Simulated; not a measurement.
# Te2Zr2F12, a composed functional: a self-consistent calculation at fixed positions

Program: an electronic-structure code (development build), plane waves with its own PAW datasets. The cell is a known structure type with other elements put in, at an estimated volume. It was generated, and needn't be a real material.

## Input

Lengths are in Å, energies in eV and positions fractional. Keys for the starting density, mixing and convergence are left out.

```yaml
crystal:
  lattice:
    - [3.780542, 5.589847, 0.0]
    - [3.780542, -5.589847, 0.0]
    - [0.0, 0.0, -5.424962]
  atoms:
    - { symbol: Te, position: [0.25, 0.75, 0.5584] }
    - { symbol: Te, position: [0.75, 0.25, 0.4416] }
    - { symbol: Zr, position: [0.25, 0.25, 0.0] }
    - { symbol: Zr, position: [0.75, 0.75, 0.0] }
    - { symbol: F, position: [0.43, 0.57, 0.847] }
    - { symbol: F, position: [0.07, 0.93, 0.847] }
    - { symbol: F, position: [0.57, 0.43, 0.153] }
    - { symbol: F, position: [0.93, 0.07, 0.153] }
    - { symbol: F, position: [0.677, 0.927, 0.753] }
    - { symbol: F, position: [0.823, 0.573, 0.753] }
    - { symbol: F, position: [0.927, 0.677, 0.247] }
    - { symbol: F, position: [0.573, 0.823, 0.247] }
    - { symbol: F, position: [0.323, 0.073, 0.247] }
    - { symbol: F, position: [0.177, 0.427, 0.247] }
    - { symbol: F, position: [0.073, 0.323, 0.753] }
    - { symbol: F, position: [0.427, 0.177, 0.753] }
kpoints:
  mp_grid: { grid: [3, 3, 4], shift: [0.0, 0.0, 0.0] }
magnetization:
  spin_polarized: false
scf:
  occupations: { method: tetrahedron }
  lower_state_search: "off"
hamiltonian:
  pseudopotentials: { kind: paw }
  xc:
    exchange: { pbe: { weight: 1.0, kappa: 0.939, mu: 0.153 } }
    correlation: lda
basis:
  ecutwfc: 420
```

## Result

- Free energy: -32080.3318 eV per cell, -2005.0207 eV per atom (its zero depends on the PAW datasets)
- Valence electrons: 140
- k-points at the start of the run: 12
- Spin: not polarised

Electrons near each atom are the smooth valence density's integral over a sphere (radii in Å: Te 1.40, Zr 1.40, F 0.96). The spheres may overlap, only waves up to 11 Å⁻¹ are summed, and the values aren't ionic charges.

| Atom | Electrons |
|---|---|
| Te 1 | 13.51 |
| Te 2 | 13.51 |
| Zr 3 | 10.56 |
| Zr 4 | 10.56 |
| F 5 | 6.74 |
| F 6 | 6.74 |
| F 7 | 6.74 |
| F 8 | 6.74 |
| F 9 | 6.74 |
| F 10 | 6.74 |
| F 11 | 6.74 |
| F 12 | 6.74 |
| F 13 | 6.74 |
| F 14 | 6.74 |
| F 15 | 6.74 |
| F 16 | 6.74 |

Long-wave Fourier components of the smooth valence density, as its integral over the cell times exp(-iG·r), in electrons:

| h k l | d, Å | Re | Im |
|---|---|---|---|
| 1 -1 0 | 5.590 | 8.88 | 0.00 |
| 0 0 1 | 5.425 | 9.91 | 0.00 |
| 0 1 1 | 4.101 | -5.51 | 0.00 |
| 0 1 -1 | 4.101 | 5.51 | 0.00 |
| 1 0 1 | 4.101 | 5.51 | 0.00 |
| 1 0 -1 | 4.101 | -5.51 | 0.00 |
| 1 -1 1 | 3.893 | 44.2 | 0.00 |
| 1 -1 -1 | 3.893 | 44.2 | 0.00 |
| 1 1 0 | 3.780 | -7.27 | 0.00 |
| 0 2 0 | 3.132 | -16.9 | 0.00 |
| 2 0 0 | 3.132 | -16.9 | 0.00 |
| 1 1 1 | 3.102 | -17.5 | 0.00 |
| 1 1 -1 | 3.102 | -17.5 | 0.00 |
| 1 -2 1 | 2.846 | 0.79 | 0.00 |

This state isn't known to be the ground state.
